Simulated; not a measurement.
# Te4Br3Bi4, r2SCAN: a self-consistent calculation at fixed positions

Program: an electronic-structure code (development build), plane waves with its own PAW datasets. The cell is a crystal's, with a point defect. It was generated, and needn't be a real material.

## Input

Lengths are in Å, energies in eV and positions fractional. Keys for the starting density, mixing and convergence are left out.

```yaml
crystal:
  lattice:
    - [6.083509, 3.519926, -0.170872]
    - [-4.43537, 7.697505, -0.105821]
    - [-0.09276, -0.14964, 6.721276]
  atoms:
    - { symbol: Te, position: [0.300612, 0.499712, 0.466722] }
    - { symbol: Te, position: [0.361174, 0.010115, 0.408859] }
    - { symbol: Te, position: [0.862319, 0.264673, 0.412105] }
    - { symbol: Te, position: [0.790243, 0.764967, 0.404605] }
    - { symbol: Br, position: [0.162205, 0.761222, 0.704615] }
    - { symbol: Br, position: [0.684659, 0.031387, 0.699694] }
    - { symbol: Br, position: [0.643995, 0.501999, 0.671375] }
    - { symbol: Bi, position: [0.048844, 0.981604, 0.028819] }
    - { symbol: Bi, position: [0.003692, 0.53304, 0.954159] }
    - { symbol: Bi, position: [0.44516, 0.24641, 0.014709] }
    - { symbol: Bi, position: [0.535539, 0.727953, 0.017176] }
kpoints:
  mp_grid: { grid: [3, 2, 3], shift: [0.5, 0.0, 0.5] }
magnetization:
  spin_polarized: false
scf:
  occupations: { method: fermi_dirac, width: 0.0427 }
  lower_state_search: "off"
hamiltonian:
  pseudopotentials: { kind: paw }
  xc: r2scan
total_charge: -2
basis:
  ecutwfc: 500
```

## Result

- Free energy: -85984.3349 eV per cell, -7816.7577 eV per atom (its zero depends on the PAW datasets)
- Energy extrapolated to zero smearing: -85984.3024 eV per cell
- Valence electrons: 147
- k-points at the start of the run: 10
- Spin: not polarised

Electrons near each atom are the smooth valence density's integral over a sphere (radii in Å: Te 1.40, Br 1.40, Bi 1.40). The spheres may overlap, only waves up to 11 Å⁻¹ are summed, and the values aren't ionic charges.

| Atom | Electrons |
|---|---|
| Te 1 | 14.00 |
| Te 2 | 13.98 |
| Te 3 | 13.97 |
| Te 4 | 14.02 |
| Br 5 | 6.10 |
| Br 6 | 6.05 |
| Br 7 | 6.08 |
| Bi 8 | 12.65 |
| Bi 9 | 12.67 |
| Bi 10 | 12.62 |
| Bi 11 | 12.67 |

Long-wave Fourier components of the smooth valence density, as its integral over the cell times exp(-iG·r), in electrons:

| h k l | d, Å | Re | Im |
|---|---|---|---|
| 0 1 0 | 8.882 | -1.02 | 8.35 |
| 1 0 0 | 7.023 | -3.19 | -0.49 |
| 0 0 1 | 6.714 | -5.20 | -11.2 |
| 1 1 0 | 5.511 | -6.70 | 1.14 |
| 1 -1 0 | 5.506 | 1.73 | -2.55 |
| 0 1 -1 | 5.420 | 6.02 | 12.6 |
| 0 1 1 | 5.295 | -2.54 | -5.52 |
| 1 0 -1 | 4.972 | 2.39 | -5.98 |
| 1 0 1 | 4.742 | 2.22 | -4.82 |
| 0 2 0 | 4.441 | 3.80 | -3.56 |
| 1 1 -1 | 4.373 | 7.97 | -7.12 |
| 1 -1 -1 | 4.304 | 6.34 | -5.04 |
| 1 -1 1 | 4.212 | 9.36 | -19.4 |
| 1 1 1 | 4.155 | -9.56 | 6.01 |

This state isn't known to be the ground state.
